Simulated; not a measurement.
# Li4Cl4, BLYP: a self-consistent calculation at fixed positions

Program: an electronic-structure code (development build), plane waves with its own PAW datasets. The cell is a known structure type with other elements put in, at an estimated volume, with no exact symmetry. It was generated, and needn't be a real material.

## Input

Lengths are in Å, energies in eV and positions fractional. Keys for the starting density, mixing and convergence are left out.

```yaml
crystal:
  lattice:
    - [-2.58074902, 5.12660253, 2.62178337]
    - [2.59165362, -2.54540865, 5.21868611]
    - [2.61462511, 2.57786707, 0.00474346]
  atoms:
    - { symbol: Li, position: [0.941876, 0.984593, 0.018833] }
    - { symbol: Li, position: [0.018733, 0.528556, 0.447499] }
    - { symbol: Li, position: [0.525901, 0.750573, 0.683177] }
    - { symbol: Li, position: [0.515242, 0.231853, 0.240534] }
    - { symbol: Cl, position: [0.177174, 0.369579, 0.910902] }
    - { symbol: Cl, position: [0.243038, 0.845053, 0.427133] }
    - { symbol: Cl, position: [0.770152, 0.138176, 0.611191] }
    - { symbol: Cl, position: [0.764051, 0.6233, 0.119195] }
kpoints:
  mp_grid: { grid: [3, 3, 5], shift: [0.0, 0.5, 0.5] }
magnetization:
  spin_polarized: false
scf:
  occupations: { method: fermi_dirac, width: 0.0262 }
  lower_state_search: "off"
hamiltonian:
  pseudopotentials: { kind: paw }
  xc: blyp
basis:
  ecutwfc: 420
```

## Result

- Free energy: -5172.7428 eV per cell, -646.5928 eV per atom (its zero depends on the PAW datasets)
- Energy extrapolated to zero smearing: -5172.7428 eV per cell
- Valence electrons: 40
- k-points at the start of the run: 23
- Spin: not polarised

Electrons near each atom are the smooth valence density's integral over a sphere (radii in Å: Li 1.40, Cl 1.28). The spheres may overlap, only waves up to 11 Å⁻¹ are summed, and the values aren't ionic charges.

| Atom | Electrons |
|---|---|
| Li 1 | 2.78 |
| Li 2 | 3.03 |
| Li 3 | 2.62 |
| Li 4 | 2.46 |
| Cl 5 | 6.28 |
| Cl 6 | 6.28 |
| Cl 7 | 6.29 |
| Cl 8 | 6.29 |

Long-wave Fourier components of the smooth valence density, as its integral over the cell times exp(-iG·r), in electrons:

| h k l | d, Å | Re | Im |
|---|---|---|---|
| 0 1 0 | 6.276 | -0.85 | 0.92 |
| 1 0 0 | 5.980 | 4.12 | 1.65 |
| 1 -1 0 | 4.724 | -2.86 | 2.19 |
| 1 1 0 | 4.020 | -0.70 | -0.07 |
| 0 0 1 | 3.520 | -0.97 | -0.82 |
| 1 0 1 | 3.500 | 2.22 | 1.57 |
| 0 1 1 | 3.145 | -1.20 | -0.74 |
| 0 2 0 | 3.138 | -2.25 | -0.94 |
| 1 -1 1 | 3.108 | 0.90 | 0.33 |
| 1 1 1 | 3.007 | -7.05 | 1.30 |
| 0 1 -1 | 3.000 | -6.80 | -3.23 |
| 2 0 0 | 2.990 | -6.05 | -1.81 |
| 1 -2 0 | 2.982 | -6.60 | -0.06 |
| 2 -1 0 | 2.885 | 0.90 | 4.10 |

This state isn't known to be the ground state.
